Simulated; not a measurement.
# Mo2Rh6, r2SCAN: a self-consistent calculation at fixed positions

Program: an electronic-structure code (development build), plane waves with its own PAW datasets. The cell matches entry 1523677 of the Crystallography Open Database, at 1.000 times its volume per atom.

## Input

Lengths are in Å, energies in eV and positions fractional. Keys for the starting density, mixing and convergence are left out.

```yaml
crystal:
  lattice:
    - [5.45544165, 0.0, 0.0]
    - [-2.72772083, 4.72454646, 0.0]
    - [0.0, 0.0, 4.34955484]
  atoms:
    - { symbol: Mo, position: [0.3333, 0.6667, 0.25] }
    - { symbol: Mo, position: [0.6666, 0.3333, 0.75] }
    - { symbol: Rh, position: [0.833, 0.666, 0.25] }
    - { symbol: Rh, position: [0.167, 0.833, 0.75] }
    - { symbol: Rh, position: [0.334, 0.167, 0.25] }
    - { symbol: Rh, position: [0.167, 0.334, 0.75] }
    - { symbol: Rh, position: [0.833, 0.167, 0.25] }
    - { symbol: Rh, position: [0.666, 0.833, 0.75] }
kpoints:
  mp_grid: { grid: [4, 4, 4], shift: [0.0, 0.0, 0.5] }
magnetization:
  spin_polarized: false
scf:
  occupations: { method: fermi_dirac }
  lower_state_search: "off"
hamiltonian:
  pseudopotentials: { kind: paw }
  xc: r2scan
basis:
  ecutwfc: 500
```

## Result

- Free energy: -48429.0650 eV per cell, -6053.6331 eV per atom (its zero depends on the PAW datasets)
- Energy extrapolated to zero smearing: -48428.9714 eV per cell
- Valence electrons: 130
- k-points at the start of the run: 14
- Spin: not polarised

Electrons near each atom are the smooth valence density's integral over a sphere (radii in Å: Mo 1.40, Rh 1.40). The spheres may overlap, only waves up to 11 Å⁻¹ are summed, and the values aren't ionic charges.

| Atom | Electrons |
|---|---|
| Mo 1 | 12.73 |
| Mo 2 | 12.73 |
| Rh 3 | 16.54 |
| Rh 4 | 16.54 |
| Rh 5 | 16.54 |
| Rh 6 | 16.54 |
| Rh 7 | 16.54 |
| Rh 8 | 16.54 |

Long-wave Fourier components of the smooth valence density, as the integral over the cell of the density times exp(-iG·r), in electrons:

| h k l | d, Å | Re | Im |
|---|---|---|---|
| 1 0 0 | 4.724 | 2.97 | 0.00 |
| 1 -1 0 | 4.724 | 2.97 | 0.00 |
| 0 1 0 | 4.724 | 2.98 | 0.00 |
| 1 -1 1 | 3.200 | -5.50 | 0.00 |
| 1 -1 -1 | 3.200 | 5.50 | 0.00 |
| 1 0 1 | 3.200 | 5.50 | 0.00 |
| 1 0 -1 | 3.200 | -5.50 | 0.00 |
| 0 1 1 | 3.200 | -5.50 | 0.00 |
| 0 1 -1 | 3.200 | 5.50 | 0.00 |
| 2 -1 0 | 2.728 | -5.86 | 0.01 |
| 1 1 0 | 2.728 | -5.86 | 0.00 |
| 1 -2 0 | 2.728 | -5.86 | 0.00 |
| 2 0 0 | 2.362 | -30.7 | 0.00 |
| 2 -2 0 | 2.362 | -30.7 | 0.00 |

This state isn't known to be the ground state.
